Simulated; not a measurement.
# SbBO4, a composed functional: a self-consistent calculation at fixed positions

Program: an electronic-structure code (development build), plane waves with its own PAW datasets. The cell is a known structure type with other elements put in, at an estimated volume, with no exact symmetry. It was generated, and needn't be a real material.

## Input

Lengths are in Å, energies in eV and positions fractional. Keys for the starting density, mixing and convergence are left out.

```yaml
crystal:
  lattice:
    - [0.01059142, 4.67266959, -0.11899836]
    - [4.7291998, 0.01059142, -0.02182354]
    - [2.38653056, 2.43233431, -3.73877069]
  atoms:
    - { symbol: Sb, position: [0.997992, 0.997033, 0.996149] }
    - { symbol: B, position: [0.745776, 0.249668, 0.491188] }
    - { symbol: O, position: [0.40631, 0.297854, 0.70517] }
    - { symbol: O, position: [0.709313, 0.129285, 0.271458] }
    - { symbol: O, position: [0.888658, 0.982614, 0.705942] }
    - { symbol: O, position: [0.015036, 0.600404, 0.282574] }
kpoints:
  mp_grid: { grid: [5, 5, 5], shift: [0.5, 0.0, 0.0] }
magnetization:
  spin_polarized: false
scf:
  occupations: { method: fermi_dirac }
  lower_state_search: "off"
hamiltonian:
  pseudopotentials: { kind: paw }
  xc: { exchange: { pbe: 0.56, slater: 0.44 }, correlation: pbesol }
basis:
  ecutwfc: 420
```

## Result

- Free energy: -8792.9457 eV per cell, -1465.4910 eV per atom (its zero depends on the PAW datasets)
- Energy extrapolated to zero smearing: -8792.9457 eV per cell
- Valence electrons: 42
- k-points at the start of the run: 63
- Spin: not polarised

Electrons near each atom are the smooth valence density's integral over a sphere (radii in Å: Sb 1.40, B 1.15, O 0.95). The spheres may overlap, only waves up to 11 Å⁻¹ are summed, and the values aren't ionic charges.

| Atom | Electrons |
|---|---|
| Sb 1 | 15.09 |
| B 2 | 4.02 |
| O 3 | 5.93 |
| O 4 | 5.89 |
| O 5 | 5.79 |
| O 6 | 5.85 |

Long-wave Fourier components of the smooth valence density, as its integral over the cell times exp(-iG·r), in electrons:

| h k l | d, Å | Re | Im |
|---|---|---|---|
| 1 0 1 | 4.030 | 13.8 | -5.95 |
| 0 1 1 | 3.990 | 13.1 | 7.15 |
| 0 1 0 | 3.958 | 13.3 | -6.40 |
| 1 0 0 | 3.851 | 13.6 | 6.53 |
| 0 0 1 | 3.665 | 4.08 | -0.07 |
| 1 1 1 | 3.329 | 7.41 | -0.13 |
| 1 -1 0 | 3.315 | 7.53 | -0.60 |
| 1 1 2 | 2.518 | 9.21 | -12.1 |
| 1 -1 1 | 2.495 | 7.85 | 13.3 |
| 1 -1 -1 | 2.424 | 7.21 | -12.4 |
| 1 1 0 | 2.414 | 8.65 | 12.4 |
| 0 2 1 | 2.365 | -2.37 | 0.51 |
| 2 0 1 | 2.334 | -2.22 | 0.49 |
| 1 0 2 | 2.211 | 3.80 | -1.03 |

This state isn't known to be the ground state.
